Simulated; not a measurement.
# KScTb2, PBE: a self-consistent calculation at fixed positions

Program: an electronic-structure code (development build), plane waves with its own PAW datasets. The cell is a known structure type with other elements put in, at an estimated volume. It was generated, and needn't be a real material.

## Input

Lengths are in Å, energies in eV and positions fractional. Keys for the starting density, mixing and convergence are left out.

```yaml
crystal:
  lattice:
    - [4.010671, 0.0, 0.0]
    - [-2.005336, 3.473347, 0.0]
    - [0.0, -2.315561, 7.61978]
  atoms:
    - { symbol: K, position: [0.0, 0.0, 0.0] }
    - { symbol: Sc, position: [0.5, 0.0, 0.5] }
    - { symbol: Tb, position: [0.23113, 0.46226, 0.69339] }
    - { symbol: Tb, position: [0.76887, 0.53774, 0.30661] }
kpoints:
  mp_grid: { grid: [5, 5, 3], shift: [0.0, 0.0, 0.5] }
magnetization:
  spin_polarized: false
scf:
  occupations: { method: fermi_dirac, width: 0.0789 }
  lower_state_search: "off"
hamiltonian:
  pseudopotentials: { kind: paw }
  xc: pbe
basis:
  ecutwfc: 420
```

## Result

- Free energy: -23547.0123 eV per cell, -5886.7531 eV per atom (its zero depends on the PAW datasets)
- Energy extrapolated to zero smearing: -23546.4468 eV per cell
- Valence electrons: 58
- k-points at the start of the run: 24
- Spin: not polarised

Electrons near each atom are the smooth valence density's integral over a sphere (radii in Å: K 1.40, Sc 1.40, Tb 1.40). The spheres may overlap, only waves up to 11 Å⁻¹ are summed, and the values aren't ionic charges.

| Atom | Electrons |
|---|---|
| K 1 | 7.97 |
| Sc 2 | 10.02 |
| Tb 3 | 17.08 |
| Tb 4 | 17.08 |

Long-wave Fourier components of the smooth valence density, as its integral over the cell times exp(-iG·r), in electrons:

| h k l | d, Å | Re | Im |
|---|---|---|---|
| 0 0 1 | 7.620 | -14.1 | 0.00 |
| 0 0 2 | 3.810 | -6.99 | 0.00 |
| 1 -1 0 | 3.434 | 1.50 | 0.00 |
| 0 1 -1 | 3.434 | 1.50 | 0.00 |
| 1 0 0 | 3.434 | 1.50 | 0.00 |
| 1 -1 1 | 3.323 | -12.0 | 0.00 |
| 1 0 -1 | 3.323 | -12.0 | 0.00 |
| 0 1 0 | 3.323 | -12.0 | 0.00 |
| 0 1 -2 | 2.968 | 31.6 | 0.00 |
| 1 0 1 | 2.968 | 31.6 | 0.00 |
| 1 -1 -1 | 2.968 | 31.6 | 0.00 |
| 1 0 -2 | 2.766 | 11.0 | 0.00 |
| 1 -1 2 | 2.766 | 11.0 | 0.00 |
| 0 1 1 | 2.766 | 11.0 | 0.00 |

This state isn't known to be the ground state.
